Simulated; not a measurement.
# Bi2Cd3Cl8Se2, a composed functional: a self-consistent calculation at fixed positions

Program: an electronic-structure code (development build), plane waves with its own PAW datasets. The cell is a known structure type with other elements put in, then strained and with its atoms displaced. It was generated, and needn't be a real material.

## Input

Lengths are in Å, energies in eV and positions fractional. Keys for the starting density, mixing and convergence are left out.

```yaml
crystal:
  lattice:
    - [0.13917, 7.55871, -0.119093]
    - [6.455529, -3.657422, -0.043053]
    - [4.319687, 0.211783, -8.068922]
  atoms:
    - { symbol: Bi, position: [0.11635, 0.260708, 0.571444] }
    - { symbol: Bi, position: [0.88565, 0.751659, 0.43413] }
    - { symbol: Cd, position: [0.512413, 0.513344, 0.998142] }
    - { symbol: Cd, position: [0.998259, 0.488606, 0.994724] }
    - { symbol: Cd, position: [0.493974, 0.987218, 0.006311] }
    - { symbol: Cl, position: [0.755963, 0.985161, 0.514465] }
    - { symbol: Cl, position: [0.235704, 0.988205, 0.516227] }
    - { symbol: Cl, position: [0.407124, 0.354506, 0.720965] }
    - { symbol: Cl, position: [0.108556, 0.623808, 0.288419] }
    - { symbol: Cl, position: [0.555843, 0.615038, 0.284057] }
    - { symbol: Cl, position: [0.940522, 0.400293, 0.705683] }
    - { symbol: Cl, position: [0.944182, 0.896384, 0.842901] }
    - { symbol: Cl, position: [0.047167, 0.091139, 0.163327] }
    - { symbol: Se, position: [0.601377, 0.230761, 0.130137] }
    - { symbol: Se, position: [0.359169, 0.74139, 0.873281] }
kpoints:
  mp_grid: { grid: [3, 3, 3], shift: [0.5, 0.0, 0.5] }
magnetization:
  spin_polarized: false
scf:
  occupations: { method: fermi_dirac, width: 0.0175 }
  lower_state_search: "off"
hamiltonian:
  pseudopotentials: { kind: paw }
  xc: { exchange: r2scan, correlation: pbesol }
basis:
  ecutwfc: 500
```

## Result

- Free energy: -69357.9065 eV per cell, -4623.8604 eV per atom (its zero depends on the PAW datasets)
- Energy extrapolated to zero smearing: -69357.9065 eV per cell
- Valence electrons: 178
- k-points at the start of the run: 14
- Spin: not polarised

Electrons near each atom are the smooth valence density's integral over a sphere (radii in Å: Bi 1.40, Cd 1.40, Cl 1.28, Se 1.40). The spheres may overlap, only waves up to 11 Å⁻¹ are summed, and the values aren't ionic charges.

| Atom | Electrons |
|---|---|
| Bi 1 | 12.60 |
| Bi 2 | 12.55 |
| Cd 3 | 18.77 |
| Cd 4 | 18.76 |
| Cd 5 | 18.77 |
| Cl 6 | 6.25 |
| Cl 7 | 6.24 |
| Cl 8 | 6.25 |
| Cl 9 | 6.25 |
| Cl 10 | 6.22 |
| Cl 11 | 6.28 |
| Cl 12 | 6.31 |
| Cl 13 | 6.31 |
| Se 14 | 15.30 |
| Se 15 | 15.35 |

Long-wave Fourier components of the smooth valence density, as its integral over the cell times exp(-iG·r), in electrons:

| h k l | d, Å | Re | Im |
|---|---|---|---|
| 0 0 1 | 7.997 | 40.8 | 1.34 |
| 1 0 0 | 6.348 | -8.52 | -4.40 |
| 0 1 1 | 6.311 | -19.6 | -1.58 |
| 1 -1 0 | 6.247 | -10.8 | 2.67 |
| 1 0 1 | 5.895 | -26.3 | 4.16 |
| 0 1 0 | 5.704 | -12.8 | 3.01 |
| 1 -1 -1 | 5.620 | -22.2 | 0.52 |
| 0 1 2 | 4.439 | -50.5 | -2.83 |
| 1 -1 1 | 4.435 | -52.3 | 0.96 |
| 1 0 -1 | 4.380 | -55.2 | -4.44 |
| 0 0 2 | 3.998 | 46.7 | -1.93 |
| 1 0 2 | 3.953 | -2.31 | 5.62 |
| 0 1 -1 | 3.845 | -14.3 | 3.30 |
| 1 1 1 | 3.830 | 23.1 | -5.22 |

This state isn't known to be the ground state.
